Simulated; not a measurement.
# CaTe, r2SCAN: a self-consistent calculation at fixed positions

Program: an electronic-structure code (development build), plane waves with its own PAW datasets. The cell is strained, with displaced atoms. It was generated, and needn't be a real material.

## Input

Lengths are in Å, energies in eV and positions fractional. Keys for the starting density, mixing and convergence are left out.

```yaml
crystal:
  lattice:
    - [0.018099, 3.215197, 3.202081]
    - [3.229179, 0.012979, 3.207202]
    - [3.234306, 3.225444, 0.007852]
  atoms:
    - { symbol: Ca, position: [0.056801, 0.892841, 0.995344] }
    - { symbol: Te, position: [0.541716, 0.44802, 0.536183] }
kpoints:
  mp_grid: { grid: [5, 5, 5], shift: [0.5, 0.0, 0.5] }
magnetization:
  spin_polarized: false
scf:
  occupations: { method: gaussian, width: 0.1421 }
  lower_state_search: "off"
hamiltonian:
  pseudopotentials: { kind: paw }
  xc: r2scan
basis:
  ecutwfc: 500
```

## Result

- Free energy: -8820.1843 eV per cell, -4410.0921 eV per atom (its zero depends on the PAW datasets)
- Energy extrapolated to zero smearing: -8820.1843 eV per cell
- Valence electrons: 26
- k-points at the start of the run: 63
- Spin: not polarised

Electrons near each atom are the smooth valence density's integral over a sphere (radii in Å: Ca 1.40, Te 1.40). The spheres may overlap, only waves up to 11 Å⁻¹ are summed, and the values aren't ionic charges.

| Atom | Electrons |
|---|---|
| Ca 1 | 8.37 |
| Te 2 | 14.28 |

Long-wave Fourier components of the smooth valence density, as the integral over the cell of the density times exp(-iG·r), in electrons:

| h k l | d, Å | Re | Im |
|---|---|---|---|
| 1 1 1 | 3.724 | -4.92 | 4.06 |
| 0 0 1 | 3.712 | -4.39 | 2.73 |
| 0 1 0 | 3.704 | -5.51 | 0.49 |
| 1 0 0 | 3.696 | -4.69 | 0.62 |
| 0 1 1 | 3.223 | 14.5 | 4.79 |
| 1 0 1 | 3.214 | 14.4 | -6.60 |
| 1 1 0 | 3.201 | 15.5 | 2.46 |
| 1 1 2 | 2.284 | 10.5 | -1.10 |
| 1 2 1 | 2.276 | 9.13 | 4.77 |
| 2 1 1 | 2.269 | 10.6 | -2.92 |
| 1 -1 0 | 2.267 | 7.97 | -7.50 |
| 0 1 -1 | 2.267 | 9.32 | 6.21 |
| 1 0 -1 | 2.266 | 10.9 | -1.84 |
| 1 2 2 | 1.948 | -3.93 | 3.38 |

This state isn't known to be the ground state.
